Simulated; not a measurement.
# Er3Ge2NiAl3, PBE +U: a self-consistent calculation at fixed positions

Program: an electronic-structure code (development build), plane waves with its own PAW datasets. The cell is strained, with displaced atoms. It was generated, and needn't be a real material.

## Input

Lengths are in Å, energies in eV and positions fractional. Keys for the starting density, mixing and convergence are left out.

```yaml
crystal:
  lattice:
    - [6.689742, 0.023343, 0.008002]
    - [-3.324656, 5.80561, -0.020882]
    - [0.004855, -0.011828, 4.092619]
  atoms:
    - { symbol: Er, position: [0.99394, 0.384639, 0.471055], spin: 3.0 }
    - { symbol: Er, position: [0.410832, 0.00763, 0.520584], spin: -3.0 }
    - { symbol: Er, position: [0.558072, 0.586686, 0.529258], spin: 3.0 }
    - { symbol: Ge, position: [0.676408, 0.339804, 0.000104] }
    - { symbol: Ge, position: [0.324199, 0.664505, 0.001451] }
    - { symbol: Ni, position: [0.971813, 0.984698, 0.536366], spin: -2.0 }
    - { symbol: Al, position: [0.765426, 0.010318, 0.02913] }
    - { symbol: Al, position: [0.230924, 0.210584, 0.996181] }
    - { symbol: Al, position: [0.993931, 0.763932, 0.976782] }
kpoints:
  mp_grid: { grid: [3, 3, 5], shift: [0.0, 0.0, 0.0] }
magnetization:
  spin_polarized: true
scf:
  occupations: { method: fermi_dirac }
hamiltonian:
  pseudopotentials: { kind: paw }
  xc: pbe
  hubbard:
    projectors: all-electron-ortho-atomic
    sites:
      - { species: Er, l: f, u_eff: 2.09 }
      - { species: Ni, l: d, u_eff: 6.68 }
basis:
  ecutwfc: 420
```

## Result

- Free energy: -52305.0183 eV per cell, -5811.6687 eV per atom (its zero depends on the PAW datasets)
- Energy extrapolated to zero smearing: -52304.8929 eV per cell
- Valence electrons: 121
- k-points at the start of the run: 23
- Spin: collinear
- Total spin moment of the cell: about 2.7 μB

Electrons near each atom are the smooth valence density's integral over a sphere (radii in Å: Er 1.40, Ge 1.40, Ni 1.38, Al 1.40). The spheres may overlap, only waves up to 11 Å⁻¹ are summed, and the values aren't ionic charges. The spin moments are the program's own, from other spheres that don't overlap.

| Atom | Electrons | Spin moment, μB |
|---|---|---|
| Er 1 | 20.10 | 2.74 |
| Er 2 | 20.03 | -2.75 |
| Er 3 | 20.07 | 2.73 |
| Ge 4 | 13.32 | 0.00 |
| Ge 5 | 13.31 | 0.00 |
| Ni 6 | 18.04 | 0.00 |
| Al 7 | 2.36 | 0.00 |
| Al 8 | 2.28 | 0.00 |
| Al 9 | 2.31 | 0.00 |

Long-wave Fourier components of the smooth valence density, as its integral over the cell times exp(-iG·r), in electrons:

| h k l | d, Å | Re | Im |
|---|---|---|---|
| 0 1 0 | 5.817 | -5.44 | -2.02 |
| 1 0 0 | 5.817 | -7.39 | 0.40 |
| 1 -1 0 | 5.782 | -6.01 | 5.60 |
| 0 0 1 | 4.093 | -39.4 | 5.65 |
| 1 1 0 | 3.365 | 18.9 | -25.7 |
| 0 1 -1 | 3.356 | -11.1 | -3.20 |
| 1 0 -1 | 3.348 | -9.84 | 3.45 |
| 1 -1 1 | 3.348 | -12.2 | 1.73 |
| 1 0 1 | 3.346 | -10.5 | -4.09 |
| 1 -2 0 | 3.345 | 13.3 | -33.3 |
| 2 -1 0 | 3.345 | 12.5 | 28.8 |
| 0 1 1 | 3.338 | -18.3 | 6.55 |
| 1 -1 -1 | 3.333 | -17.1 | -11.6 |
| 0 2 0 | 2.909 | 26.5 | 2.73 |

This state isn't known to be the ground state. An open f shell has many self-consistent states, and a run often ends in a higher one.
